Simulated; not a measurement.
# Co2TaGa, PBEsol: a self-consistent calculation at fixed positions

Program: an electronic-structure code (development build), plane waves with its own PAW datasets. The cell is strained, with displaced atoms. It was generated, and needn't be a real material.

## Input

Lengths are in Å, energies in eV and positions fractional. Keys for the starting density, mixing and convergence are left out.

```yaml
crystal:
  lattice:
    - [0.011405, 3.047844, 2.930198]
    - [2.839994, 0.086023, 2.855581]
    - [3.032522, 3.165754, -0.106505]
  atoms:
    - { symbol: Co, position: [0.257453, 0.269976, 0.274445], spin: 3, spin_axis: [0.52296, 0.81692, 0.24321] }
    - { symbol: Co, position: [0.762211, 0.744235, 0.762], spin: 3, spin_axis: [-0.79988, -0.41894, 0.42975] }
    - { symbol: Ta, position: [0.44515, 0.45502, 0.603622] }
    - { symbol: Ga, position: [0.012464, 0.961895, 0.027313] }
kpoints:
  mp_grid: { grid: [5, 5, 5], shift: [0.0, 0.5, 0.5] }
magnetization:
  noncollinear: true
  spin_orbit: false
scf:
  occupations: { method: cold, width: 0.0586 }
hamiltonian:
  pseudopotentials: { kind: paw }
  xc: pbesol
basis:
  ecutwfc: 420
```

## Result

- Free energy: -23736.2378 eV per cell, -5934.0594 eV per atom (its zero depends on the PAW datasets)
- Energy extrapolated to zero smearing: -23736.2377 eV per cell
- Valence electrons: 60
- k-points at the start of the run: 63
- Spin: spinor wavefunctions
- Total spin moment of the cell: about (-0.2, 0.9, 1.1) μB

Electrons near each atom are the smooth valence density's integral over a sphere (radii in Å: Co 1.39, Ta 1.40, Ga 1.40). The spheres may overlap, only waves up to 11 Å⁻¹ are summed, and the values aren't ionic charges. The spin moments are the program's own, under a smooth weight round each atom that overlaps its neighbours', so an atom can show some of a neighbour's spin and they needn't add up to the total.

| Atom | Electrons | Spin moment (x, y, z), μB |
|---|---|---|
| Co 1 | 17.06 | -0.12, 0.49, 0.60 |
| Co 2 | 17.18 | -0.09, 0.38, 0.46 |
| Ta 3 | 11.49 | 0.00, 0.00, 0.00 |
| Ga 4 | 12.53 | 0.00, 0.01, 0.02 |

Long-wave Fourier components of the smooth valence density, as the integral over the cell of the density times exp(-iG·r), in electrons:

| h k l | d, Å | Re | Im |
|---|---|---|---|
| 0 0 1 | 3.600 | 2.46 | 3.26 |
| 1 1 1 | 3.428 | 4.94 | -0.56 |
| 1 0 0 | 3.419 | 3.01 | -3.37 |
| 0 1 0 | 3.300 | 0.14 | 0.32 |
| 1 0 1 | 3.058 | -9.82 | 0.15 |
| 1 1 0 | 2.942 | -10.8 | 7.96 |
| 0 1 1 | 2.921 | -9.59 | 2.24 |
| 1 1 2 | 2.188 | 29.7 | -10.6 |
| 1 0 -1 | 2.139 | 29.5 | 4.99 |
| 0 1 -1 | 2.128 | 29.0 | 7.38 |
| 2 1 1 | 2.112 | 29.9 | -5.01 |
| 1 -1 0 | 2.045 | 29.5 | -2.30 |
| 1 2 1 | 2.012 | 28.2 | -2.51 |
| 1 0 2 | 1.881 | 5.36 | -0.58 |

This state isn't known to be the ground state.
